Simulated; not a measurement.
# MnCl2, r2SCAN with spin-orbit coupling: a self-consistent calculation at fixed positions

Program: an electronic-structure code (development build), plane waves with its own PAW datasets. The cell matches entry 9009130 of the Crystallography Open Database, at 0.996 times its volume per atom.

## Input

Lengths are in Å, energies in eV and positions fractional. Keys for the starting density, mixing and convergence are left out.

```yaml
crystal:
  lattice:
    - [3.680757, 0.0, 0.0]
    - [-1.840379, 3.18763, 0.0]
    - [0.0, -2.125083, 5.815047]
  atoms:
    - { symbol: Mn, position: [0.0, 0.0, 0.0], spin: 4.5, spin_axis: [0.0, -0.34324, 0.93925] }
    - { symbol: Cl, position: [0.25, 0.5, 0.75] }
    - { symbol: Cl, position: [0.75, 0.5, 0.25] }
kpoints:
  mp_grid: { grid: [6, 6, 3], shift: [0.0, 0.0, 0.5] }
magnetization:
  noncollinear: true
  spin_orbit: true
scf:
  occupations: { method: fermi_dirac }
hamiltonian:
  pseudopotentials: { kind: paw_fr }
  xc: r2scan
basis:
  ecutwfc: 500
```

## Result

- Free energy: -6074.0038 eV per cell, -2024.6679 eV per atom (its zero depends on the PAW datasets)
- Energy extrapolated to zero smearing: -6074.0038 eV per cell
- Valence electrons: 29
- k-points at the start of the run: 34
- Spin: spinor wavefunctions
- Total spin moment of the cell: about (0.0, -1.7, 4.7) μB

Electrons near each atom are the smooth valence density's integral over a sphere (radii in Å: Mn 1.40, Cl 1.28). The spheres may overlap, only waves up to 11 Å⁻¹ are summed, and the values aren't ionic charges. The spin moments are the program's own, under a smooth weight round each atom that overlaps its neighbours', so an atom can show some of a neighbour's spin and they needn't add up to the total.

| Atom | Electrons | Spin moment (x, y, z), μB |
|---|---|---|
| Mn 1 | 13.79 | 0.00, -1.47, 4.01 |
| Cl 2 | 6.25 | 0.00, -0.04, 0.12 |
| Cl 3 | 6.25 | 0.00, -0.04, 0.12 |

Long-wave Fourier components of the smooth valence density, as its integral over the cell times exp(-iG·r), in electrons:

| h k l | d, Å | Re | Im |
|---|---|---|---|
| 0 0 1 | 5.815 | 13.1 | 0.00 |
| 0 1 -1 | 3.136 | 10.5 | 0.00 |
| 1 0 0 | 3.136 | 10.5 | 0.00 |
| 1 -1 0 | 3.136 | 10.5 | 0.00 |
| 0 1 0 | 2.994 | 3.26 | 0.00 |
| 1 0 -1 | 2.994 | 3.26 | 0.00 |
| 1 -1 1 | 2.994 | 3.26 | 0.00 |
| 0 0 2 | 2.908 | 3.45 | 0.00 |
| 1 0 1 | 2.574 | 14.8 | 0.00 |
| 1 -1 -1 | 2.574 | 14.8 | 0.00 |
| 0 1 -2 | 2.574 | 14.8 | 0.00 |
| 0 1 1 | 2.353 | 8.66 | 0.00 |
| 1 -1 2 | 2.353 | 8.66 | 0.00 |
| 1 0 -2 | 2.353 | 8.66 | 0.00 |

This state isn't known to be the ground state.
